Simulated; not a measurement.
# Pd2F4, PBE with spin-orbit coupling: a self-consistent calculation at fixed positions

Program: an electronic-structure code (development build), plane waves with its own PAW datasets. The cell is strained, with displaced atoms. It was generated, and needn't be a real material.

## Input

Lengths are in Å, energies in eV and positions fractional. Keys for the starting density, mixing and convergence are left out.

```yaml
crystal:
  lattice:
    - [5.061323, 0.002918, 0.003551]
    - [0.002918, 5.008559, -0.036662]
    - [0.002428, -0.02507, 3.437276]
  atoms:
    - { symbol: Pd, position: [0.984515, 0.023037, 0.991838], spin: 1, spin_axis: [0.00071, -0.00729, 0.99997] }
    - { symbol: Pd, position: [0.469241, 0.500302, 0.499614], spin: 1, spin_axis: [0.00071, -0.00729, 0.99997] }
    - { symbol: F, position: [0.322902, 0.303474, 0.961878] }
    - { symbol: F, position: [0.170991, 0.812668, 0.518983] }
    - { symbol: F, position: [0.675398, 0.70654, 0.022728] }
    - { symbol: F, position: [0.774932, 0.185286, 0.451022] }
kpoints:
  mp_grid: { grid: [4, 4, 5], shift: [0.0, 0.5, 0.0] }
magnetization:
  noncollinear: true
  spin_orbit: true
scf:
  occupations: { method: fermi_dirac, width: 0.0314 }
hamiltonian:
  pseudopotentials: { kind: paw_fr }
  xc: pbe
basis:
  ecutwfc: 420
```

## Result

- Free energy: -17178.6007 eV per cell, -2863.1001 eV per atom (its zero depends on the PAW datasets)
- Energy extrapolated to zero smearing: -17178.5998 eV per cell
- Valence electrons: 64
- k-points at the start of the run: 80
- Spin: spinor wavefunctions
- Total spin moment of the cell: about (0.0, 0.0, 0.0) μB

Electrons near each atom are the smooth valence density's integral over a sphere (radii in Å: Pd 1.40, F 0.96). The spheres may overlap, only waves up to 11 Å⁻¹ are summed, and the values aren't ionic charges. The spin moments are the program's own, under a smooth weight round each atom that overlaps its neighbours', so an atom can show some of a neighbour's spin and they needn't add up to the total.

| Atom | Electrons | Spin moment (x, y, z), μB |
|---|---|---|
| Pd 1 | 16.91 | -1.03, -0.25, -0.01 |
| Pd 2 | 16.96 | 1.03, 0.26, 0.00 |
| F 3 | 6.68 | 0.13, 0.04, 0.00 |
| F 4 | 6.65 | -0.09, -0.02, 0.00 |
| F 5 | 6.63 | 0.09, 0.02, 0.00 |
| F 6 | 6.67 | -0.11, -0.03, 0.00 |

Long-wave Fourier components of the smooth valence density, as the integral over the cell of the density times exp(-iG·r), in electrons:

| h k l | d, Å | Re | Im |
|---|---|---|---|
| 1 0 0 | 5.061 | -1.48 | -0.73 |
| 0 1 0 | 5.008 | 1.01 | -1.94 |
| 1 1 0 | 3.562 | 28.5 | 4.09 |
| 1 -1 0 | 3.558 | 28.0 | 4.56 |
| 0 0 1 | 3.437 | 0.07 | 0.10 |
| 0 1 -1 | 2.853 | 15.0 | -1.64 |
| 1 0 1 | 2.845 | 17.8 | 3.33 |
| 1 0 -1 | 2.841 | 10.1 | 2.48 |
| 0 1 1 | 2.815 | 14.7 | -1.65 |
| 2 0 0 | 2.531 | 5.80 | 3.03 |
| 0 2 0 | 2.504 | 4.60 | -2.43 |
| 1 -1 1 | 2.486 | 17.5 | 3.88 |
| 1 1 -1 | 2.485 | -14.9 | -3.18 |
| 1 1 1 | 2.462 | -16.7 | -4.48 |

This state isn't known to be the ground state.
